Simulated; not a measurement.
# TmCu5Al2B2O6, PBE: a self-consistent calculation at fixed positions

Program: an electronic-structure code (development build), plane waves with its own PAW datasets. The cell is a stack of two films. It was generated, and needn't be a real material.

## Input

Lengths are in Å, energies in eV and positions fractional. Keys for the starting density, mixing and convergence are left out.

```yaml
crystal:
  lattice:
    - [4.692378, 0.066262, 0.047498]
    - [2.410013, 4.482719, 0.041408]
    - [0.081342, 0.031398, 7.8811]
  atoms:
    - { symbol: Tm, position: [0.369002, 0.798772, 0.088012] }
    - { symbol: Cu, position: [0.178486, 0.633712, 0.358478] }
    - { symbol: Cu, position: [0.170656, 0.128477, 0.384528] }
    - { symbol: Cu, position: [0.725421, 0.635552, 0.369715] }
    - { symbol: Cu, position: [0.04257, 0.46873, 0.144025] }
    - { symbol: Cu, position: [0.712664, 0.112213, 0.189488] }
    - { symbol: Al, position: [0.115384, 0.52221, 0.804647] }
    - { symbol: Al, position: [0.793142, 0.098523, 0.534763] }
    - { symbol: B, position: [0.751364, 0.186124, 0.932567] }
    - { symbol: B, position: [0.463396, 0.76671, 0.666129] }
    - { symbol: O, position: [0.8271, 0.272407, 0.779762] }
    - { symbol: O, position: [0.395377, 0.207698, 0.909554] }
    - { symbol: O, position: [0.291156, 0.338643, 0.569944] }
    - { symbol: O, position: [0.34972, 0.685156, 0.832824] }
    - { symbol: O, position: [0.693813, 0.821255, 0.678269] }
    - { symbol: O, position: [0.235506, 0.8722, 0.538222] }
kpoints:
  mp_grid: { grid: [5, 4, 3], shift: [0.0, 0.5, 0.5] }
magnetization:
  spin_polarized: false
scf:
  occupations: { method: fermi_dirac }
  lower_state_search: "off"
hamiltonian:
  pseudopotentials: { kind: paw }
  xc: pbe
basis:
  ecutwfc: 420
```

## Result

- Free energy: -50827.9489 eV per cell, -3176.7468 eV per atom (its zero depends on the PAW datasets)
- Energy extrapolated to zero smearing: -50827.7204 eV per cell
- Valence electrons: 166
- k-points at the start of the run: 30
- Spin: not polarised

Electrons near each atom are the smooth valence density's integral over a sphere (radii in Å: Tm 1.40, Cu 1.40, Al 1.40, B 1.15, O 0.95). The spheres may overlap, only waves up to 11 Å⁻¹ are summed, and the values aren't ionic charges.

| Atom | Electrons |
|---|---|
| Tm 1 | 21.15 |
| Cu 2 | 19.42 |
| Cu 3 | 19.86 |
| Cu 4 | 19.04 |
| Cu 5 | 18.94 |
| Cu 6 | 18.63 |
| Al 7 | 3.82 |
| Al 8 | 2.90 |
| B 9 | 3.71 |
| B 10 | 5.40 |
| O 11 | 5.85 |
| O 12 | 5.79 |
| O 13 | 5.68 |
| O 14 | 5.97 |
| O 15 | 6.03 |
| O 16 | 6.12 |

Long-wave Fourier components of the smooth valence density, as its integral over the cell times exp(-iG·r), in electrons:

| h k l | d, Å | Re | Im |
|---|---|---|---|
| 0 0 1 | 7.880 | -6.09 | -53.1 |
| 0 1 0 | 4.448 | -6.07 | 14.7 |
| 1 1 0 | 4.198 | -6.46 | -12.6 |
| 1 0 0 | 4.101 | 4.03 | -21.1 |
| 0 0 2 | 3.940 | -10.3 | 5.63 |
| 0 1 1 | 3.886 | 9.59 | 2.19 |
| 0 1 -1 | 3.861 | -4.31 | -10.7 |
| 1 1 1 | 3.739 | 8.67 | 13.8 |
| 1 1 -1 | 3.672 | 9.08 | -3.30 |
| 1 0 1 | 3.659 | -17.0 | -11.2 |
| 1 0 -1 | 3.617 | -7.90 | 20.7 |
| 0 1 2 | 2.960 | 2.82 | -2.60 |
| 0 1 -2 | 2.938 | 5.73 | 15.4 |
| 1 1 2 | 2.905 | 7.97 | -14.0 |

This state isn't known to be the ground state.
